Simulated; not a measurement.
# YS, PBE: a self-consistent calculation at fixed positions

Program: an electronic-structure code (development build), plane waves with its own PAW datasets. The cell is strained, with displaced atoms. It was generated, and needn't be a real material.

## Input

Lengths are in Å, energies in eV and positions fractional. Keys for the starting density, mixing and convergence are left out.

```yaml
crystal:
  lattice:
    - [0.173304, 2.793264, 2.778725]
    - [2.75707, 0.153056, 2.798974]
    - [2.771135, 2.827578, 0.138991]
  atoms:
    - { symbol: "Y", position: [0.522042, 0.516526, 0.48222] }
    - { symbol: S, position: [0.031258, 0.982899, 0.992829] }
kpoints:
  mp_grid: { grid: [6, 6, 6], shift: [0.5, 0.5, 0.0] }
magnetization:
  spin_polarized: false
scf:
  occupations: { method: fermi_dirac }
  lower_state_search: "off"
hamiltonian:
  pseudopotentials: { kind: paw }
  xc: pbe
basis:
  ecutwfc: 420
```

## Result

- Free energy: -4754.6618 eV per cell, -2377.3309 eV per atom (its zero depends on the PAW datasets)
- Energy extrapolated to zero smearing: -4754.6469 eV per cell
- Valence electrons: 17
- k-points at the start of the run: 108
- Spin: not polarised

Electrons near each atom are the smooth valence density's integral over a sphere (radii in Å: Y 1.40, S 1.32). The spheres may overlap, only waves up to 11 Å⁻¹ are summed, and the values aren't ionic charges.

| Atom | Electrons |
|---|---|
| Y 1 | 9.05 |
| S 2 | 5.58 |

Long-wave Fourier components of the smooth valence density, as its integral over the cell times exp(-iG·r), in electrons:

| h k l | d, Å | Re | Im |
|---|---|---|---|
| 1 1 1 | 3.308 | -2.71 | 0.64 |
| 0 0 1 | 3.091 | -2.62 | -0.49 |
| 0 1 0 | 3.070 | -2.62 | 0.88 |
| 1 0 0 | 3.037 | -2.62 | 0.20 |
| 1 0 1 | 2.727 | 6.89 | -0.46 |
| 1 1 0 | 2.714 | 6.70 | -1.31 |
| 0 1 1 | 2.669 | 6.63 | 0.36 |
| 1 1 2 | 1.975 | 3.51 | -0.05 |
| 2 1 1 | 1.964 | 3.35 | -0.90 |
| 1 2 1 | 1.960 | 3.36 | -0.57 |
| 0 1 -1 | 1.886 | 3.03 | -0.48 |
| 1 0 -1 | 1.851 | 2.81 | -0.71 |
| 1 -1 0 | 1.847 | 2.85 | -0.25 |
| 2 1 2 | 1.701 | -1.69 | 0.28 |

This state isn't known to be the ground state.
